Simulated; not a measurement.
# Sn3Rh3Tm3, r2SCAN: a self-consistent calculation at fixed positions

Program: an electronic-structure code (development build), plane waves with its own PAW datasets. The cell is strained, with displaced atoms. It was generated, and needn't be a real material.

## Input

Lengths are in Å, energies in eV and positions fractional. Keys for the starting density, mixing and convergence are left out.

```yaml
crystal:
  lattice:
    - [3.834323, 6.651258, -0.007739]
    - [-3.832183, 6.650022, -0.000311]
    - [-0.003636, -0.002276, 3.755609]
  atoms:
    - { symbol: Sn, position: [0.738468, 0.261764, 0.509053] }
    - { symbol: Sn, position: [0.26388, 0.997355, 0.489771] }
    - { symbol: Sn, position: [0.005516, 0.735574, 0.488639] }
    - { symbol: Rh, position: [0.334141, 0.342485, 0.508721] }
    - { symbol: Rh, position: [0.657559, 0.678527, 0.510121] }
    - { symbol: Tm, position: [0.404621, 0.592918, 0.009399] }
    - { symbol: Tm, position: [0.600168, 0.008379, 0.020908] }
    - { symbol: Tm, position: [0.993842, 0.409942, 0.997065] }
    - { symbol: Rh, position: [0.008978, 0.994498, 0.002938] }
kpoints:
  mp_grid: { grid: [3, 3, 5], shift: [0.5, 0.5, 0.0] }
magnetization:
  spin_polarized: false
scf:
  occupations: { method: fermi_dirac }
  lower_state_search: standard
hamiltonian:
  pseudopotentials: { kind: paw }
  xc: r2scan
basis:
  ecutwfc: 500
```

## Result

- Free energy: -76134.9666 eV per cell, -8459.4407 eV per atom (its zero depends on the PAW datasets)
- Energy extrapolated to zero smearing: -76134.4697 eV per cell
- Valence electrons: 162
- k-points at the start of the run: 23
- Spin: not polarised

Electrons near each atom are the smooth valence density's integral over a sphere (radii in Å: Sn 1.40, Rh 1.40, Tm 1.40). The spheres may overlap, only waves up to 11 Å⁻¹ are summed, and the values aren't ionic charges.

| Atom | Electrons |
|---|---|
| Sn 1 | 12.37 |
| Sn 2 | 12.37 |
| Sn 3 | 12.39 |
| Rh 4 | 16.28 |
| Rh 5 | 16.27 |
| Tm 6 | 20.90 |
| Tm 7 | 20.87 |
| Tm 8 | 20.86 |
| Rh 9 | 16.42 |

Long-wave Fourier components of the smooth valence density, as its integral over the cell times exp(-iG·r), in electrons:

| h k l | d, Å | Re | Im |
|---|---|---|---|
| 1 1 0 | 6.651 | -1.18 | 1.87 |
| 1 0 0 | 6.643 | -3.81 | -0.38 |
| 0 1 0 | 6.641 | -3.71 | 0.95 |
| 2 1 0 | 3.839 | 3.46 | -18.4 |
| 1 2 0 | 3.838 | 5.97 | 14.4 |
| 1 -1 0 | 3.833 | 2.65 | 15.5 |
| 0 0 1 | 3.756 | 11.2 | -2.55 |
| 2 2 0 | 3.325 | 16.3 | 0.52 |
| 2 0 0 | 3.322 | 20.3 | -1.27 |
| 0 2 0 | 3.321 | 21.2 | 0.40 |
| 1 0 -1 | 3.272 | 6.46 | -0.39 |
| 1 1 -1 | 3.272 | 3.51 | 0.34 |
| 0 1 1 | 3.271 | 5.85 | -4.12 |
| 1 1 1 | 3.268 | 6.86 | 0.65 |

This state isn't known to be the ground state.
